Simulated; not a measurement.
# Fe4C4O12, PBE +U: a self-consistent calculation at fixed positions

Program: an electronic-structure code (development build), plane waves with its own PAW datasets. The cell matches entry 9015324 of the Crystallography Open Database, at 1.049 times its volume per atom.

## Input

Lengths are in Å, energies in eV and positions fractional. Keys for the starting density, mixing and convergence are left out.

```yaml
crystal:
  lattice:
    - [0.0, 2.73630663, 10.27552867]
    - [-2.36971251, -1.36815331, 10.27552867]
    - [2.36971251, -1.36815331, 10.27552867]
  atoms:
    - { symbol: Fe, position: [0.0, 0.0, 0.0], spin: 4.0 }
    - { symbol: Fe, position: [0.5, 0.5, 0.5], spin: 4.0 }
    - { symbol: Fe, position: [0.25, 0.25, 0.25], spin: -4.0 }
    - { symbol: Fe, position: [0.75, 0.75, 0.75], spin: -4.0 }
    - { symbol: C, position: [0.125, 0.125, 0.125] }
    - { symbol: C, position: [0.625, 0.625, 0.625] }
    - { symbol: C, position: [0.375, 0.375, 0.375] }
    - { symbol: C, position: [0.875, 0.875, 0.875] }
    - { symbol: O, position: [0.125, 0.852, 0.398] }
    - { symbol: O, position: [0.625, 0.352, 0.898] }
    - { symbol: O, position: [0.398, 0.125, 0.852] }
    - { symbol: O, position: [0.898, 0.625, 0.352] }
    - { symbol: O, position: [0.352, 0.898, 0.625] }
    - { symbol: O, position: [0.852, 0.398, 0.125] }
    - { symbol: O, position: [0.375, 0.648, 0.102] }
    - { symbol: O, position: [0.875, 0.148, 0.602] }
    - { symbol: O, position: [0.102, 0.375, 0.648] }
    - { symbol: O, position: [0.602, 0.875, 0.148] }
    - { symbol: O, position: [0.148, 0.602, 0.875] }
    - { symbol: O, position: [0.648, 0.102, 0.375] }
kpoints:
  mp_grid: { grid: [5, 5, 5], shift: [0.0, 0.0, 0.0] }
magnetization:
  spin_polarized: true
scf:
  occupations: { method: cold, width: 0.0595 }
hamiltonian:
  pseudopotentials: { kind: paw }
  xc: pbe
  hubbard:
    projectors: all-electron-ortho-atomic
    sites: [{ species: Fe, l: d, u_eff: 5.16 }]
basis:
  ecutwfc: 420
```

## Result

- Free energy: -25725.7478 eV per cell, -1286.2874 eV per atom (its zero depends on the PAW datasets)
- Energy extrapolated to zero smearing: -25725.7478 eV per cell
- Valence electrons: 152
- k-points at the start of the run: 63 (the crystal's symmetry wasn't imposed)
- Spin: collinear
- Total spin moment of the cell: about 0.0 μB

Electrons near each atom are the smooth valence density's integral over a sphere (radii in Å: Fe 1.40, C 1.06, O 0.95). The spheres may overlap, only waves up to 11 Å⁻¹ are summed, and the values aren't ionic charges. The spin moments are the program's own, from other spheres that don't overlap.

| Atom | Electrons | Spin moment, μB |
|---|---|---|
| Fe 1 | 15.17 | 3.51 |
| Fe 2 | 15.17 | 3.51 |
| Fe 3 | 15.17 | -3.51 |
| Fe 4 | 15.17 | -3.51 |
| C 5 | 5.87 | 0.00 |
| C 6 | 5.87 | 0.00 |
| C 7 | 5.87 | 0.00 |
| C 8 | 5.87 | 0.00 |
| O 9 | 5.97 | 0.00 |
| O 10 | 5.97 | 0.00 |
| O 11 | 5.97 | 0.00 |
| O 12 | 5.97 | 0.00 |
| O 13 | 5.97 | 0.00 |
| O 14 | 5.97 | 0.00 |
| O 15 | 5.97 | 0.00 |
| O 16 | 5.97 | 0.00 |
| O 17 | 5.97 | 0.00 |
| O 18 | 5.97 | 0.00 |
| O 19 | 5.97 | 0.00 |
| O 20 | 5.97 | 0.00 |

Long-wave Fourier components of the smooth valence density, as its integral over the cell times exp(-iG·r), in electrons:

| h k l | d, Å | Re | Im |
|---|---|---|---|
| 0 0 1 | 4.069 | -0.03 | 0.00 |
| 1 0 1 | 3.966 | -0.03 | 0.00 |
| 0 1 1 | 3.966 | 0.03 | 0.00 |
| 1 2 1 | 3.623 | 25.7 | 0.00 |
| 1 1 2 | 3.623 | 25.7 | 0.00 |
| 2 1 1 | 3.623 | 25.7 | 0.00 |
| 2 2 1 | 3.417 | 0.04 | 0.00 |
| 2 1 2 | 3.417 | -0.08 | 0.00 |
| 1 2 2 | 3.417 | 0.04 | 0.00 |
| 2 3 2 | 3.002 | 0.13 | 0.00 |
| 2 2 3 | 3.002 | -0.11 | 0.00 |
| 3 3 2 | 2.809 | 63.0 | 0.00 |
| 3 2 3 | 2.809 | 63.2 | 0.00 |
| 2 3 3 | 2.809 | 63.0 | 0.00 |

This state isn't known to be the ground state.
